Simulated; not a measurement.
# RbMn3N, PBE0: a self-consistent calculation at fixed positions

Program: an electronic-structure code (development build), plane waves with its own PAW datasets. The cell is a known structure type with other elements put in, at an estimated volume. It was generated, and needn't be a real material.

## Input

Lengths are in Å, energies in eV and positions fractional. Keys for the starting density, mixing and convergence are left out.

```yaml
crystal:
  lattice:
    - [4.515823, 0.0, 0.0]
    - [0.0, 4.515823, 0.0]
    - [0.0, 0.0, 4.515823]
  atoms:
    - { symbol: Rb, position: [0.0, 0.0, 0.0], spin: 0.0 }
    - { symbol: Mn, position: [0.0, 0.5, 0.5], spin: -4.5 }
    - { symbol: Mn, position: [0.5, 0.0, 0.5], spin: 4.5 }
    - { symbol: Mn, position: [0.5, 0.5, 0.0], spin: 4.5 }
    - { symbol: "N", position: [0.5, 0.5, 0.5], spin: 0.0 }
kpoints:
  mp_grid: { grid: [2, 2, 2], shift: [0, 0, 0] }
magnetization:
  spin_polarized: true
scf:
  occupations: { method: fermi_dirac }
hamiltonian:
  pseudopotentials: { kind: paw }
  xc: pbe0
basis:
  ecutwfc: 420
```

## Result

The hybrid ran on the mesh above. Its free energy and density were then corrected to a 4×4×4 mesh, by adding the change that a PBE run showed between the two meshes.

- Free energy: -15345.4692 eV per cell, -3069.0938 eV per atom (its zero depends on the PAW datasets)
- Valence electrons: 59
- k-points at the start of the run: 6
- Spin: collinear
- Total spin moment of the cell: about 4.5 μB

Electrons near each atom are the smooth valence density's integral over a sphere (radii in Å: Rb 1.40, Mn 1.40, N 1.02). The spheres may overlap, only waves up to 11 Å⁻¹ are summed, and the values aren't ionic charges. The spin moments are the program's own, from other spheres that don't overlap.

| Atom | Electrons | Spin moment, μB |
|---|---|---|
| Rb 1 | 7.64 | 0.01 |
| Mn 2 | 14.01 | -4.04 |
| Mn 3 | 13.97 | 4.13 |
| Mn 4 | 13.97 | 4.13 |
| N 5 | 4.71 | -0.03 |

Long-wave Fourier components of the smooth valence density, as its integral over the cell times exp(-iG·r), in electrons:

| h k l | d, Å | Re | Im |
|---|---|---|---|
| 0 0 1 | 4.516 | -10.6 | 0.00 |
| 0 1 0 | 4.516 | -10.6 | 0.00 |
| 1 0 0 | 4.516 | -10.6 | 0.00 |
| 0 1 1 | 3.193 | -2.62 | 0.00 |
| 0 1 -1 | 3.193 | -2.62 | 0.00 |
| 1 0 1 | 3.193 | -2.72 | 0.00 |
| 1 0 -1 | 3.193 | -2.72 | 0.00 |
| 1 1 0 | 3.193 | -2.72 | 0.00 |
| 1 -1 0 | 3.193 | -2.72 | 0.00 |
| 1 1 1 | 2.607 | 28.6 | 0.00 |
| 1 1 -1 | 2.607 | 28.6 | 0.00 |
| 1 -1 1 | 2.607 | 28.6 | 0.00 |
| 1 -1 -1 | 2.607 | 28.6 | 0.00 |
| 0 0 2 | 2.258 | 30.4 | 0.00 |

This state isn't known to be the ground state.
